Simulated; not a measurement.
# Na2Ge2Cl2, r2SCAN with spin-orbit coupling: a self-consistent calculation at fixed positions

Program: an electronic-structure code (development build), plane waves with its own PAW datasets. The cell is a known structure type with other elements put in, at an estimated volume. It was generated, and needn't be a real material.

## Input

Lengths are in Å, energies in eV and positions fractional. Keys for the starting density, mixing and convergence are left out.

```yaml
crystal:
  lattice:
    - [4.440086, 0.0, 0.0]
    - [0.0, 4.440086, 0.0]
    - [0.0, 0.0, 7.919433]
  atoms:
    - { symbol: Na, position: [0.25, 0.25, 0.618] }
    - { symbol: Na, position: [0.75, 0.75, 0.382] }
    - { symbol: Ge, position: [0.25, 0.25, 0.217] }
    - { symbol: Ge, position: [0.75, 0.75, 0.783] }
    - { symbol: Cl, position: [0.75, 0.25, 0.0] }
    - { symbol: Cl, position: [0.25, 0.75, 0.0] }
kpoints:
  mp_grid: { grid: [4, 4, 3], shift: [0.5, 0.5, 0.5] }
magnetization:
  noncollinear: true
  spin_orbit: true
scf:
  occupations: { method: gaussian, width: 0.0254 }
hamiltonian:
  pseudopotentials: { kind: paw_fr }
  xc: r2scan
total_charge: -1
basis:
  ecutwfc: 500
```

## Result

- Free energy: -13738.3209 eV per cell, -2289.7202 eV per atom (its zero depends on the PAW datasets)
- Energy extrapolated to zero smearing: -13738.3197 eV per cell
- Valence electrons: 61
- k-points at the start of the run: 6
- Spin: spinor wavefunctions, with every site's spin moment under 0.01 μB

Electrons near each atom are the smooth valence density's integral over a sphere (radii in Å: Na 1.40, Ge 1.40, Cl 1.28). The spheres may overlap, only waves up to 11 Å⁻¹ are summed, and the values aren't ionic charges.

| Atom | Electrons |
|---|---|
| Na 1 | 8.24 |
| Na 2 | 8.24 |
| Ge 3 | 12.53 |
| Ge 4 | 12.53 |
| Cl 5 | 6.23 |
| Cl 6 | 6.23 |

Long-wave Fourier components of the smooth valence density, as its integral over the cell times exp(-iG·r), in electrons:

| h k l | d, Å | Re | Im |
|---|---|---|---|
| 0 0 1 | 7.919 | 5.63 | 0.00 |
| 0 0 2 | 3.960 | -9.38 | 0.00 |
| 0 1 1 | 3.873 | -11.6 | 0.00 |
| 0 1 -1 | 3.873 | 11.6 | 0.00 |
| 1 0 1 | 3.873 | -11.6 | 0.00 |
| 1 0 -1 | 3.873 | 11.6 | 0.00 |
| 1 1 0 | 3.140 | -25.5 | 0.00 |
| 1 -1 0 | 3.140 | 25.5 | 0.00 |
| 0 1 2 | 2.955 | -20.7 | 0.00 |
| 0 1 -2 | 2.955 | 20.7 | 0.00 |
| 1 0 2 | 2.955 | -20.7 | 0.00 |
| 1 0 -2 | 2.955 | 20.7 | 0.00 |
| 1 1 1 | 2.919 | 12.5 | 0.00 |
| 1 1 -1 | 2.919 | 12.5 | 0.00 |

This state isn't known to be the ground state.
